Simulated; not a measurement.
# O4Gd2Na2, PBE: a self-consistent calculation at fixed positions

Program: an electronic-structure code (development build), plane waves with its own PAW datasets. The cell is strained, with displaced atoms. It was generated, and needn't be a real material.

## Input

Lengths are in Å, energies in eV and positions fractional. Keys for the starting density, mixing and convergence are left out.

```yaml
crystal:
  lattice:
    - [-0.050056, 4.808593, 0.043776]
    - [4.678585, -0.050056, -0.016452]
    - [2.33283, 2.329868, -5.344494]
  atoms:
    - { symbol: O, position: [0.177776, 0.208, 0.570358] }
    - { symbol: O, position: [0.966835, 0.450401, 0.059559] }
    - { symbol: O, position: [0.513073, 0.003682, 0.957233] }
    - { symbol: O, position: [0.735607, 0.818568, 0.445337] }
    - { symbol: Gd, position: [0.005699, 0.980223, 0.000881], spin: 7.0 }
    - { symbol: Gd, position: [0.715741, 0.240552, 0.516293], spin: -7.0 }
    - { symbol: Na, position: [0.492627, 0.474683, 0.995919] }
    - { symbol: Na, position: [0.240171, 0.737398, 0.524987] }
kpoints:
  mp_grid: { grid: [4, 4, 4], shift: [0.0, 0.0, 0.5] }
magnetization:
  spin_polarized: true
scf:
  occupations: { method: fermi_dirac }
hamiltonian:
  pseudopotentials: { kind: paw }
  xc: pbe
basis:
  ecutwfc: 420
```

## Result

- Free energy: -23918.4490 eV per cell, -2989.8061 eV per atom (its zero depends on the PAW datasets)
- Energy extrapolated to zero smearing: -23918.4490 eV per cell
- Valence electrons: 78
- k-points at the start of the run: 32
- Spin: collinear
- Total spin moment of the cell: about 0.0 μB

Electrons near each atom are the smooth valence density's integral over a sphere (radii in Å: O 0.95, Gd 1.40, Na 1.40). The spheres may overlap, only waves up to 11 Å⁻¹ are summed, and the values aren't ionic charges. The spin moments are the program's own, from other spheres that don't overlap.

| Atom | Electrons | Spin moment, μB |
|---|---|---|
| O 1 | 5.65 | 0.00 |
| O 2 | 5.64 | 0.00 |
| O 3 | 5.64 | 0.00 |
| O 4 | 5.66 | 0.00 |
| Gd 5 | 15.79 | 6.79 |
| Gd 6 | 15.81 | -6.73 |
| Na 7 | 8.43 | 0.00 |
| Na 8 | 8.45 | 0.00 |

Long-wave Fourier components of the smooth valence density, as its integral over the cell times exp(-iG·r), in electrons:

| h k l | d, Å | Re | Im |
|---|---|---|---|
| 0 0 1 | 5.357 | 0.47 | 2.80 |
| 1 0 0 | 4.416 | 5.25 | 6.83 |
| 1 0 1 | 4.356 | 10.3 | -8.23 |
| 0 1 1 | 4.298 | 6.06 | 7.51 |
| 0 1 0 | 4.277 | 9.84 | -7.35 |
| 1 -1 0 | 3.388 | -0.77 | -0.07 |
| 1 1 1 | 3.318 | -0.12 | 0.55 |
| 1 0 -1 | 2.892 | 0.19 | -1.18 |
| 1 -1 -1 | 2.887 | 16.2 | -2.16 |
| 0 1 2 | 2.848 | -0.29 | 1.02 |
| 1 0 2 | 2.842 | -3.41 | -2.56 |
| 1 -1 1 | 2.841 | 17.4 | -3.96 |
| 1 1 0 | 2.831 | 16.6 | 2.66 |
| 0 1 -1 | 2.830 | -1.83 | 0.01 |

This state isn't known to be the ground state.
